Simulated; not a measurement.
# Zn2Li2N4H8, r2SCAN: a self-consistent calculation at fixed positions

Program: an electronic-structure code (development build), plane waves with its own PAW datasets. The cell is a known structure type with other elements put in, then strained and with its atoms displaced. It was generated, and needn't be a real material.

## Input

Lengths are in Å, energies in eV and positions fractional. Keys for the starting density, mixing and convergence are left out.

```yaml
crystal:
  lattice:
    - [3.907977, 0.072915, -0.062826]
    - [0.119258, 6.478623, -0.001906]
    - [-1.156393, -0.021565, 6.8104]
  atoms:
    - { symbol: Zn, position: [0.778444, 0.957171, 0.551494] }
    - { symbol: Zn, position: [0.249917, 0.458854, 0.453495] }
    - { symbol: Li, position: [0.773369, 0.327861, 0.633207] }
    - { symbol: Li, position: [0.216638, 0.821005, 0.384503] }
    - { symbol: "N", position: [0.836168, 0.826805, 0.822563] }
    - { symbol: "N", position: [0.144239, 0.335049, 0.189851] }
    - { symbol: H, position: [0.827298, 0.69159, 0.810848] }
    - { symbol: H, position: [0.190286, 0.193384, 0.188978] }
    - { symbol: H, position: [0.04522, 0.873641, 0.882294] }
    - { symbol: H, position: [0.961311, 0.367363, 0.121927] }
    - { symbol: "N", position: [0.608607, 0.910187, 0.932233] }
    - { symbol: "N", position: [0.384523, 0.406259, 0.065522] }
    - { symbol: H, position: [0.60402, 0.035655, 0.91356] }
    - { symbol: H, position: [0.400081, 0.543636, 0.079489] }
    - { symbol: H, position: [0.740599, 0.881141, 0.056852] }
    - { symbol: H, position: [0.24684, 0.383356, 0.94557] }
kpoints:
  mp_grid: { grid: [5, 3, 3], shift: [0.0, 0.0, 0.5] }
magnetization:
  spin_polarized: false
scf:
  occupations: { method: fermi_dirac }
  lower_state_search: "off"
hamiltonian:
  pseudopotentials: { kind: paw }
  xc: r2scan
basis:
  ecutwfc: 500
```

## Result

- Free energy: -8720.2763 eV per cell, -545.0173 eV per atom (its zero depends on the PAW datasets)
- Energy extrapolated to zero smearing: -8720.2446 eV per cell
- Valence electrons: 58
- k-points at the start of the run: 23
- Spin: not polarised

Electrons near each atom are the smooth valence density's integral over a sphere (radii in Å: Zn 1.40, Li 1.40, N 1.02, H 0.66). The spheres may overlap, only waves up to 11 Å⁻¹ are summed, and the values aren't ionic charges.

| Atom | Electrons |
|---|---|
| Zn 1 | 11.28 |
| Zn 2 | 11.35 |
| Li 3 | 2.71 |
| Li 4 | 2.72 |
| N 5 | 5.97 |
| N 6 | 5.84 |
| H 7 | 1.27 |
| H 8 | 1.15 |
| H 9 | 1.22 |
| H 10 | 1.50 |
| N 11 | 5.95 |
| N 12 | 5.70 |
| H 13 | 1.44 |
| H 14 | 1.23 |
| H 15 | 1.16 |
| H 16 | 1.21 |

Long-wave Fourier components of the smooth valence density, as its integral over the cell times exp(-iG·r), in electrons:

| h k l | d, Å | Re | Im |
|---|---|---|---|
| 0 0 1 | 6.791 | -7.82 | 0.47 |
| 0 1 0 | 6.475 | -0.24 | 0.21 |
| 0 1 1 | 4.687 | -8.71 | 11.7 |
| 0 1 -1 | 4.686 | 9.16 | -11.8 |
| 1 0 0 | 3.840 | 1.35 | -0.02 |
| 1 0 -1 | 3.641 | 10.9 | 0.52 |
| 0 0 2 | 3.396 | 15.8 | -0.02 |
| 1 1 0 | 3.357 | -9.44 | 23.7 |
| 1 -1 0 | 3.252 | 11.5 | 22.8 |
| 0 2 0 | 3.238 | 12.3 | 25.6 |
| 1 1 -1 | 3.221 | -1.80 | -9.56 |
| 1 -1 -1 | 3.128 | -1.49 | -8.70 |
| 1 0 1 | 3.108 | -20.3 | 0.47 |
| 0 1 2 | 3.007 | -8.88 | 0.68 |

This state isn't known to be the ground state.
